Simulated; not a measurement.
# Au3RbSe2, r2SCAN: a self-consistent calculation at fixed positions

Program: an electronic-structure code (development build), plane waves with its own PAW datasets. The cell is a slab in vacuum. It was generated, and needn't be a real material.

## Input

Lengths are in Å, energies in eV and positions fractional. Keys for the starting density, mixing and convergence are left out.

```yaml
crystal:
  lattice:
    - [6.200963, 0.0, 0.0]
    - [-3.130832, 5.41775, 0.0]
    - [0.0, 0.0, 20.53175238]
  atoms:
    - { symbol: Au, position: [0.512854, 0.035085, 0.58403378] }
    - { symbol: Au, position: [0.992822, 0.529999, 0.58252766] }
    - { symbol: Au, position: [0.499166, 0.532401, 0.58600709] }
    - { symbol: Rb, position: [0.99531, 0.017917, 0.46049465] }
    - { symbol: Se, position: [0.676388, 0.339006, 0.41399292] }
    - { symbol: Se, position: [0.359209, 0.688764, 0.50531233] }
kpoints:
  mp_grid: { grid: [4, 4, 1], shift: [0.5, 0.0, 0.0] }
magnetization:
  spin_polarized: false
scf:
  occupations: { method: cold, width: 0.0464 }
  lower_state_search: "off"
hamiltonian:
  pseudopotentials: { kind: paw }
  xc: r2scan
efield:
  axis: 3
  dipole_correction: true
basis:
  ecutwfc: 500
```

## Result

- Free energy: -53721.9543 eV per cell, -8953.6591 eV per atom (its zero depends on the PAW datasets)
- Energy extrapolated to zero smearing: -53721.9540 eV per cell
- Valence electrons: 98
- k-points at the start of the run: 8
- Spin: not polarised

Electrons near each atom are the smooth valence density's integral over a sphere (radii in Å: Au 1.40, Rb 1.40, Se 1.40). The spheres may overlap, only waves up to 11 Å⁻¹ are summed, and the values aren't ionic charges.

| Atom | Electrons |
|---|---|
| Au 1 | 17.70 |
| Au 2 | 17.69 |
| Au 3 | 17.79 |
| Rb 4 | 7.44 |
| Se 5 | 14.66 |
| Se 6 | 15.15 |

Long-wave Fourier components of the smooth valence density, as the integral over the cell of the density times exp(-iG·r), in electrons:

| h k l | d, Å | Re | Im |
|---|---|---|---|
| 0 0 1 | 20.532 | -86.6 | 18.6 |
| 0 0 2 | 10.266 | 56.5 | -30.9 |
| 0 0 3 | 6.844 | -18.5 | 33.1 |
| 0 1 0 | 5.418 | -22.1 | 2.92 |
| 1 -1 0 | 5.395 | -23.4 | -1.53 |
| 1 0 0 | 5.369 | -24.5 | 4.03 |
| 0 1 1 | 5.238 | 10.7 | -10.1 |
| 0 1 -1 | 5.238 | 26.9 | 1.68 |
| 1 -1 1 | 5.218 | 15.3 | -6.17 |
| 1 -1 -1 | 5.218 | 25.4 | 5.24 |
| 1 0 1 | 5.194 | 27.2 | -8.93 |
| 1 0 -1 | 5.194 | 15.5 | 5.01 |
| 0 0 4 | 5.133 | -15.2 | -25.6 |
| 0 1 2 | 4.791 | 3.24 | 17.9 |

This state isn't known to be the ground state.
